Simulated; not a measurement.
# K2F2Si2O8, a composed functional: a self-consistent calculation at fixed positions

Program: an electronic-structure code (development build), plane waves with its own PAW datasets. The cell is a known structure type with other elements put in, then strained and with its atoms displaced. It was generated, and needn't be a real material.

## Input

Lengths are in Å, energies in eV and positions fractional. Keys for the starting density, mixing and convergence are left out.

```yaml
crystal:
  lattice:
    - [2.563943, 4.257349, -0.027418]
    - [-2.579811, 4.266511, 0.101437]
    - [-0.217533, 0.072145, 9.193093]
  atoms:
    - { symbol: K, position: [0.994249, 0.99994, 0.253085] }
    - { symbol: K, position: [0.032735, 0.968508, 0.74798] }
    - { symbol: F, position: [0.357809, 0.30969, 0.072357] }
    - { symbol: F, position: [0.644305, 0.681224, 0.55739] }
    - { symbol: Si, position: [0.333381, 0.37222, 0.436841] }
    - { symbol: Si, position: [0.692205, 0.634208, 0.947918] }
    - { symbol: O, position: [0.599426, 0.422109, 0.993785] }
    - { symbol: O, position: [0.972572, 0.622966, 0.985303] }
    - { symbol: O, position: [0.381765, 0.967332, 0.003817] }
    - { symbol: O, position: [0.00703, 0.635566, 0.494548] }
    - { symbol: O, position: [0.622201, 0.377457, 0.47968] }
    - { symbol: O, position: [0.396151, 0.005156, 0.495425] }
    - { symbol: O, position: [0.33088, 0.357529, 0.264371] }
    - { symbol: O, position: [0.671717, 0.653197, 0.762156] }
kpoints:
  mp_grid: { grid: [4, 4, 2], shift: [0.0, 0.5, 0.5] }
magnetization:
  spin_polarized: false
scf:
  occupations: { method: fermi_dirac }
  lower_state_search: "off"
hamiltonian:
  pseudopotentials: { kind: paw }
  xc: { exchange: { rpw86: 0.56, pbe: 0.44 }, correlation: pbesol }
basis:
  ecutwfc: 420
```

## Result

- Free energy: -10574.6715 eV per cell, -755.3337 eV per atom (its zero depends on the PAW datasets)
- Energy extrapolated to zero smearing: -10574.4866 eV per cell
- Valence electrons: 88
- k-points at the start of the run: 16
- Spin: not polarised

Electrons near each atom are the smooth valence density's integral over a sphere (radii in Å: K 1.40, F 0.96, Si 1.40, O 0.95). The spheres may overlap, only waves up to 11 Å⁻¹ are summed, and the values aren't ionic charges.

| Atom | Electrons |
|---|---|
| K 1 | 7.82 |
| K 2 | 7.82 |
| F 3 | 6.44 |
| F 4 | 6.50 |
| Si 5 | 7.41 |
| Si 6 | 8.97 |
| O 7 | 5.87 |
| O 8 | 5.88 |
| O 9 | 5.49 |
| O 10 | 5.64 |
| O 11 | 5.77 |
| O 12 | 5.57 |
| O 13 | 5.70 |
| O 14 | 5.59 |

Long-wave Fourier components of the smooth valence density, as its integral over the cell times exp(-iG·r), in electrons:

| h k l | d, Å | Re | Im |
|---|---|---|---|
| 0 0 1 | 9.184 | -0.43 | -1.27 |
| 0 0 2 | 4.592 | 19.2 | -0.94 |
| 0 1 0 | 4.407 | -6.17 | 3.89 |
| 1 0 0 | 4.395 | -6.68 | -0.15 |
| 1 1 0 | 4.261 | -2.92 | -0.40 |
| 0 1 1 | 4.053 | -16.3 | -4.56 |
| 1 0 -1 | 4.017 | 12.0 | -5.75 |
| 1 0 1 | 3.914 | -12.2 | -3.27 |
| 0 1 -1 | 3.898 | 13.9 | -4.83 |
| 1 1 1 | 3.890 | 13.7 | 2.01 |
| 1 1 -1 | 3.842 | -14.9 | 3.39 |
| 0 1 2 | 3.262 | -14.3 | 0.71 |
| 1 0 -2 | 3.229 | -14.6 | -1.23 |
| 1 1 2 | 3.150 | -15.2 | 1.31 |

This state isn't known to be the ground state.
